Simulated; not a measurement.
# Bi2O9SrTa2, r2SCAN: a self-consistent calculation at fixed positions

Program: an electronic-structure code (development build), plane waves with its own PAW datasets. The cell matches entry 1531920 of the Crystallography Open Database, at 1.000 times its volume per atom.

## Input

Lengths are in Å, energies in eV and positions fractional. Keys for the starting density, mixing and convergence are left out.

```yaml
crystal:
  lattice:
    - [-1.9635, 1.9635, 12.571]
    - [1.9635, -1.9635, 12.571]
    - [1.9635, 1.9635, -12.571]
  atoms:
    - { symbol: Bi, position: [0.2007, 0.2007, 0.0] }
    - { symbol: Bi, position: [0.7993, 0.7993, 0.0] }
    - { symbol: O, position: [0.5, 0.5, 0.0] }
    - { symbol: O, position: [0.3479, 0.3479, 0.0] }
    - { symbol: O, position: [0.6521, 0.6521, 0.0] }
    - { symbol: Sr, position: [0.0, 0.0, 0.0] }
    - { symbol: O, position: [0.75, 0.25, 0.5] }
    - { symbol: O, position: [0.25, 0.75, 0.5] }
    - { symbol: O, position: [0.5756, 0.0756, 0.5] }
    - { symbol: O, position: [0.0756, 0.5756, 0.5] }
    - { symbol: O, position: [0.4244, 0.9244, 0.5] }
    - { symbol: O, position: [0.9244, 0.4244, 0.5] }
    - { symbol: Ta, position: [0.414, 0.414, 0.0] }
    - { symbol: Ta, position: [0.586, 0.586, 0.0] }
kpoints:
  mp_grid: { grid: [5, 5, 6], shift: [0.5, 0.5, 0.5] }
magnetization:
  spin_polarized: false
scf:
  occupations: { method: fermi_dirac, width: 0.0157 }
  lower_state_search: "off"
hamiltonian:
  pseudopotentials: { kind: paw }
  xc: r2scan
basis:
  ecutwfc: 500
```

## Result

- Free energy: -53393.5058 eV per cell, -3813.8218 eV per atom (its zero depends on the PAW datasets)
- Energy extrapolated to zero smearing: -53393.5058 eV per cell
- Valence electrons: 120
- k-points at the start of the run: 45
- Spin: not polarised

Electrons near each atom are the smooth valence density's integral over a sphere (radii in Å: Bi 1.40, O 0.95, Sr 1.40, Ta 1.40). The spheres may overlap, only waves up to 11 Å⁻¹ are summed, and the values aren't ionic charges.

| Atom | Electrons |
|---|---|
| Bi 1 | 12.50 |
| Bi 2 | 12.50 |
| O 3 | 5.76 |
| O 4 | 5.94 |
| O 5 | 5.94 |
| Sr 6 | 8.04 |
| O 7 | 5.69 |
| O 8 | 5.69 |
| O 9 | 5.84 |
| O 10 | 5.84 |
| O 11 | 5.84 |
| O 12 | 5.84 |
| Ta 13 | 12.59 |
| Ta 14 | 12.59 |

Long-wave Fourier components of the smooth valence density, as its integral over the cell times exp(-iG·r), in electrons:

| h k l | d, Å | Re | Im |
|---|---|---|---|
| 1 1 -1 | 12.571 | 1.94 | 0.00 |
| 2 2 -2 | 6.285 | 5.04 | 0.00 |
| 3 3 -3 | 4.190 | -21.4 | 0.00 |
| 1 0 -1 | 3.880 | -13.2 | 0.00 |
| 0 1 0 | 3.880 | -13.2 | 0.00 |
| 0 1 -1 | 3.880 | -13.2 | 0.00 |
| 1 0 0 | 3.880 | -13.2 | 0.00 |
| 2 1 -2 | 3.556 | -3.65 | 0.00 |
| 1 2 -2 | 3.556 | -3.65 | 0.00 |
| 1 2 -1 | 3.556 | -3.65 | 0.00 |
| 2 1 -1 | 3.556 | -3.65 | 0.00 |
| 4 4 -4 | 3.143 | -11.9 | 0.00 |
| 2 3 -3 | 3.095 | 27.6 | 0.00 |
| 3 2 -3 | 3.095 | 27.6 | 0.00 |

This state isn't known to be the ground state.
